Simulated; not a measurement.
# PbCrO3, a composed functional +U: a self-consistent calculation at fixed positions

Program: an electronic-structure code (development build), plane waves with its own PAW datasets. The cell is a known structure type with other elements put in, at an estimated volume. It was generated, and needn't be a real material.

## Input

Lengths are in Å, energies in eV and positions fractional. Keys for the starting density, mixing and convergence are left out.

```yaml
crystal:
  lattice:
    - [3.85652, 0.0, 0.0]
    - [0.0, 3.85652, 0.0]
    - [0.0, 0.0, 4.10447568]
  atoms:
    - { symbol: Pb, position: [0.0, 0.0, 0.0] }
    - { symbol: Cr, position: [0.5, 0.5, 0.5382] }
    - { symbol: O, position: [0.5, 0.5, 0.113] }
    - { symbol: O, position: [0.5, 0.0, 0.615] }
    - { symbol: O, position: [0.0, 0.5, 0.615] }
kpoints:
  mp_grid: { grid: [5, 5, 5], shift: [0.5, 0.5, 0.5] }
magnetization:
  spin_polarized: false
scf:
  occupations: { method: fermi_dirac }
  lower_state_search: "off"
hamiltonian:
  pseudopotentials: { kind: paw }
  xc: { exchange: { slater: 0.49, pbe: 0.51 }, correlation: pbe }
  hubbard:
    projectors: all-electron-ortho-atomic
    sites: [{ species: Cr, l: d, u_eff: 1.95 }]
basis:
  ecutwfc: 420
```

## Result

- Free energy: -16718.6810 eV per cell, -3343.7362 eV per atom (its zero depends on the PAW datasets)
- Energy extrapolated to zero smearing: -16718.5842 eV per cell
- Valence electrons: 46
- k-points at the start of the run: 18
- Spin: not polarised

Electrons near each atom are the smooth valence density's integral over a sphere (radii in Å: Pb 1.40, Cr 1.40, O 0.95). The spheres may overlap, only waves up to 11 Å⁻¹ are summed, and the values aren't ionic charges.

| Atom | Electrons |
|---|---|
| Pb 1 | 11.85 |
| Cr 2 | 14.51 |
| O 3 | 5.61 |
| O 4 | 5.63 |
| O 5 | 5.63 |

Eigenvalues of the Hubbard occupation matrices (for one spin):

- Cr 2 3d: 0.34 0.36 0.47 0.47 0.61

Long-wave Fourier components of the smooth valence density, as the integral over the cell of the density times exp(-iG·r), in electrons:

| h k l | d, Å | Re | Im |
|---|---|---|---|
| 0 0 1 | 4.104 | -4.84 | 5.99 |
| 0 1 0 | 3.857 | -6.37 | 0.00 |
| 1 0 0 | 3.857 | -6.37 | 0.00 |
| 0 1 1 | 2.811 | 12.3 | 0.67 |
| 0 1 -1 | 2.811 | 12.3 | -0.67 |
| 1 0 1 | 2.811 | 12.3 | 0.67 |
| 1 0 -1 | 2.811 | 12.3 | -0.67 |
| 1 1 0 | 2.727 | 11.1 | 0.00 |
| 1 -1 0 | 2.727 | 11.1 | 0.00 |
| 1 1 1 | 2.271 | 5.93 | -5.20 |
| 1 1 -1 | 2.271 | 5.93 | 5.20 |
| 1 -1 1 | 2.271 | 5.93 | -5.20 |
| 1 -1 -1 | 2.271 | 5.93 | 5.20 |
| 0 0 2 | 2.052 | 11.7 | -12.3 |

This state isn't known to be the ground state. Spin polarisation was switched off, and a magnetic state may lie much lower.
